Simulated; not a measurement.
# Eu2Ta2O8, a composed functional: a self-consistent calculation at fixed positions

Program: an electronic-structure code (development build), plane waves with its own PAW datasets. The cell is a known structure type with other elements put in, then strained and with its atoms displaced. It was generated, and needn't be a real material.

## Input

Lengths are in Å, energies in eV and positions fractional. Keys for the starting density, mixing and convergence are left out.

```yaml
crystal:
  lattice:
    - [4.060715, 0.007058, 0.003125]
    - [2.017207, -7.512819, -0.025014]
    - [-0.004485, -0.020471, -5.820792]
  atoms:
    - { symbol: Eu, position: [0.17726, 0.662362, 0.83365] }
    - { symbol: Eu, position: [0.826308, 0.35756, 0.334295] }
    - { symbol: Ta, position: [0.434877, 0.162692, 0.774176] }
    - { symbol: Ta, position: [0.600053, 0.843275, 0.26625] }
    - { symbol: O, position: [0.292839, 0.398716, 0.584534] }
    - { symbol: O, position: [0.696185, 0.620442, 0.083734] }
    - { symbol: O, position: [0.314507, 0.33726, 0.047097] }
    - { symbol: O, position: [0.666399, 0.675293, 0.541415] }
    - { symbol: O, position: [0.455246, 0.062128, 0.436859] }
    - { symbol: O, position: [0.538309, 0.944416, 0.950435] }
    - { symbol: O, position: [0.90186, 0.17811, 0.745628] }
    - { symbol: O, position: [0.071131, 0.819786, 0.257151] }
kpoints:
  mp_grid: { grid: [5, 3, 3], shift: [0.5, 0.5, 0.5] }
magnetization:
  spin_polarized: false
scf:
  occupations: { method: gaussian, width: 0.1481 }
  lower_state_search: "off"
hamiltonian:
  pseudopotentials: { kind: paw }
  xc:
    exchange: { pbe: { weight: 1.0, kappa: 0.656, mu: 0.2006 } }
    correlation: pbe
basis:
  ecutwfc: 420
```

## Result

- Free energy: -41806.9649 eV per cell, -3483.9137 eV per atom (its zero depends on the PAW datasets)
- Energy extrapolated to zero smearing: -41806.5976 eV per cell
- Valence electrons: 108
- k-points at the start of the run: 23
- Spin: not polarised

Electrons near each atom are the smooth valence density's integral over a sphere (radii in Å: Eu 1.40, Ta 1.40, O 0.95). The spheres may overlap, only waves up to 11 Å⁻¹ are summed, and the values aren't ionic charges.

| Atom | Electrons |
|---|---|
| Eu 1 | 14.50 |
| Eu 2 | 14.50 |
| Ta 3 | 11.56 |
| Ta 4 | 11.92 |
| O 5 | 5.65 |
| O 6 | 5.70 |
| O 7 | 5.59 |
| O 8 | 5.62 |
| O 9 | 5.73 |
| O 10 | 5.79 |
| O 11 | 5.71 |
| O 12 | 5.74 |

Long-wave Fourier components of the smooth valence density, as its integral over the cell times exp(-iG·r), in electrons:

| h k l | d, Å | Re | Im |
|---|---|---|---|
| 0 1 0 | 7.516 | -4.04 | 1.44 |
| 0 0 1 | 5.821 | 0.13 | -0.69 |
| 0 1 1 | 4.618 | 7.68 | 9.35 |
| 0 1 -1 | 4.586 | -5.78 | 8.52 |
| 1 0 0 | 3.924 | -12.5 | 1.65 |
| 1 1 0 | 3.917 | -15.0 | 1.84 |
| 0 2 0 | 3.758 | -16.7 | 1.02 |
| 1 0 -1 | 3.259 | -19.9 | -7.18 |
| 1 1 1 | 3.250 | -18.8 | 12.0 |
| 1 1 -1 | 3.249 | 18.2 | 5.67 |
| 1 0 1 | 3.248 | 18.4 | -8.88 |
| 0 2 1 | 3.167 | 29.8 | -7.52 |
| 1 -1 0 | 3.160 | -11.5 | 0.36 |
| 1 2 0 | 3.150 | -12.8 | 2.01 |

This state isn't known to be the ground state.
